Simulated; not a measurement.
# Br2Y2Sn2Mg4, r2SCAN: a self-consistent calculation at fixed positions

Program: an electronic-structure code (development build), plane waves with its own PAW datasets. The cell is a stack of two films. It was generated, and needn't be a real material.

## Input

Lengths are in Å, energies in eV and positions fractional. Keys for the starting density, mixing and convergence are left out.

```yaml
crystal:
  lattice:
    - [4.242469, -0.036588, -0.003524]
    - [-2.15292, 3.745149, -0.032964]
    - [-0.014776, -0.168127, 18.092498]
  atoms:
    - { symbol: Br, position: [0.377692, 0.602046, 0.384471] }
    - { symbol: Br, position: [0.764636, 0.27954, 0.23817] }
    - { symbol: "Y", position: [0.353867, 0.592437, 0.169873] }
    - { symbol: "Y", position: [0.024988, 0.94545, 0.034559] }
    - { symbol: Sn, position: [0.435159, 0.462251, 0.574982] }
    - { symbol: Sn, position: [0.066396, 0.773683, 0.846148] }
    - { symbol: Mg, position: [0.942123, 0.805568, 0.652354] }
    - { symbol: Mg, position: [0.783988, 0.16151, 0.887286] }
    - { symbol: Mg, position: [0.765947, 0.147682, 0.49913] }
    - { symbol: Mg, position: [0.322984, 0.486351, 0.759563] }
kpoints:
  mp_grid: { grid: [5, 5, 1], shift: [0.5, 0.5, 0.5] }
magnetization:
  spin_polarized: false
scf:
  occupations: { method: gaussian, width: 0.0238 }
  lower_state_search: "off"
hamiltonian:
  pseudopotentials: { kind: paw }
  xc: r2scan
basis:
  ecutwfc: 500
```

## Result

- Free energy: -33089.0572 eV per cell, -3308.9057 eV per atom (its zero depends on the PAW datasets)
- Energy extrapolated to zero smearing: -33089.0566 eV per cell
- Valence electrons: 104
- k-points at the start of the run: 13
- Spin: not polarised

Electrons near each atom are the smooth valence density's integral over a sphere (radii in Å: Br 1.40, Y 1.40, Sn 1.40, Mg 1.40). The spheres may overlap, only waves up to 11 Å⁻¹ are summed, and the values aren't ionic charges.

| Atom | Electrons |
|---|---|
| Br 1 | 6.06 |
| Br 2 | 6.25 |
| Y 3 | 8.90 |
| Y 4 | 8.69 |
| Sn 5 | 12.48 |
| Sn 6 | 12.59 |
| Mg 7 | 9.05 |
| Mg 8 | 9.22 |
| Mg 9 | 8.77 |
| Mg 10 | 8.93 |

Long-wave Fourier components of the smooth valence density, as its integral over the cell times exp(-iG·r), in electrons:

| h k l | d, Å | Re | Im |
|---|---|---|---|
| 0 0 1 | 18.090 | -0.89 | 18.8 |
| 0 0 2 | 9.045 | -0.40 | -3.71 |
| 0 0 3 | 6.030 | -19.9 | 11.8 |
| 0 0 4 | 4.522 | -8.49 | -8.28 |
| 0 1 0 | 3.726 | -7.71 | 5.44 |
| 1 -1 0 | 3.714 | 7.53 | 10.5 |
| 0 1 -1 | 3.663 | 17.6 | 5.78 |
| 1 0 0 | 3.660 | 6.03 | -1.70 |
| 1 -1 1 | 3.644 | 2.31 | 1.73 |
| 0 1 1 | 3.636 | 4.56 | 6.21 |
| 1 -1 -1 | 3.633 | -14.8 | -15.2 |
| 0 0 5 | 3.618 | 6.36 | -8.21 |
| 1 0 -1 | 3.595 | 13.0 | -13.9 |
| 1 0 1 | 3.579 | 16.9 | 6.28 |

This state isn't known to be the ground state.
